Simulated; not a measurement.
# Zr4Se10, a composed functional: a self-consistent calculation at fixed positions

Program: an electronic-structure code (development build), plane waves with its own PAW datasets. The cell is a known structure type with other elements put in, at an estimated volume. It was generated, and needn't be a real material.

## Input

Lengths are in Å, energies in eV and positions fractional. Keys for the starting density, mixing and convergence are left out.

```yaml
crystal:
  lattice:
    - [5.325333, 0.0, 0.0]
    - [0.0, 5.325333, 0.0]
    - [0.0, 0.0, 10.40164]
  atoms:
    - { symbol: Zr, position: [0.25, 0.25, 0.3509] }
    - { symbol: Zr, position: [0.25, 0.25, 0.8509] }
    - { symbol: Zr, position: [0.75, 0.75, 0.6491] }
    - { symbol: Zr, position: [0.75, 0.75, 0.1491] }
    - { symbol: Se, position: [0.25, 0.50693, 0.10307] }
    - { symbol: Se, position: [0.99307, 0.25, 0.60307] }
    - { symbol: Se, position: [0.25, 0.99307, 0.10307] }
    - { symbol: Se, position: [0.50693, 0.25, 0.60307] }
    - { symbol: Se, position: [0.75, 0.49307, 0.89693] }
    - { symbol: Se, position: [0.49307, 0.75, 0.39693] }
    - { symbol: Se, position: [0.75, 0.00693, 0.89693] }
    - { symbol: Se, position: [0.00693, 0.75, 0.39693] }
    - { symbol: Se, position: [0.75, 0.25, 0.25] }
    - { symbol: Se, position: [0.25, 0.75, 0.75] }
kpoints:
  mp_grid: { grid: [4, 4, 2], shift: [0.5, 0.5, 0.0] }
magnetization:
  spin_polarized: false
scf:
  occupations: { method: cold, width: 0.0886 }
  lower_state_search: "off"
hamiltonian:
  pseudopotentials: { kind: paw }
  xc: { exchange: r2scan, correlation: pbesol }
basis:
  ecutwfc: 500
```

## Result

- Free energy: -71664.2638 eV per cell, -5118.8760 eV per atom (its zero depends on the PAW datasets)
- Energy extrapolated to zero smearing: -71664.2638 eV per cell
- Valence electrons: 208
- k-points at the start of the run: 6
- Spin: not polarised

Electrons near each atom are the smooth valence density's integral over a sphere (radii in Å: Zr 1.40, Se 1.40). The spheres may overlap, only waves up to 11 Å⁻¹ are summed, and the values aren't ionic charges.

| Atom | Electrons |
|---|---|
| Zr 1 | 9.71 |
| Zr 2 | 9.71 |
| Zr 3 | 9.71 |
| Zr 4 | 9.71 |
| Se 5 | 15.15 |
| Se 6 | 15.15 |
| Se 7 | 15.15 |
| Se 8 | 15.15 |
| Se 9 | 15.15 |
| Se 10 | 15.15 |
| Se 11 | 15.15 |
| Se 12 | 15.15 |
| Se 13 | 15.16 |
| Se 14 | 15.16 |

Long-wave Fourier components of the smooth valence density, as its integral over the cell times exp(-iG·r), in electrons:

| h k l | d, Å | Re | Im |
|---|---|---|---|
| 0 0 2 | 5.201 | -8.44 | 0.00 |
| 0 1 1 | 4.740 | 6.82 | 0.00 |
| 0 1 -1 | 4.740 | -6.82 | 0.00 |
| 1 0 1 | 4.740 | -6.82 | 0.00 |
| 1 0 -1 | 4.740 | 6.82 | 0.00 |
| 1 1 0 | 3.766 | 0.18 | 0.00 |
| 1 -1 0 | 3.766 | -0.18 | 0.00 |
| 0 1 2 | 3.721 | -17.8 | 0.00 |
| 0 1 -2 | 3.721 | 17.8 | 0.00 |
| 1 0 2 | 3.721 | -17.8 | 0.00 |
| 1 0 -2 | 3.721 | 17.8 | 0.00 |
| 1 1 2 | 3.050 | -14.0 | 0.00 |
| 1 1 -2 | 3.050 | -14.0 | 0.00 |
| 1 -1 2 | 3.050 | 14.0 | 0.00 |

This state isn't known to be the ground state.
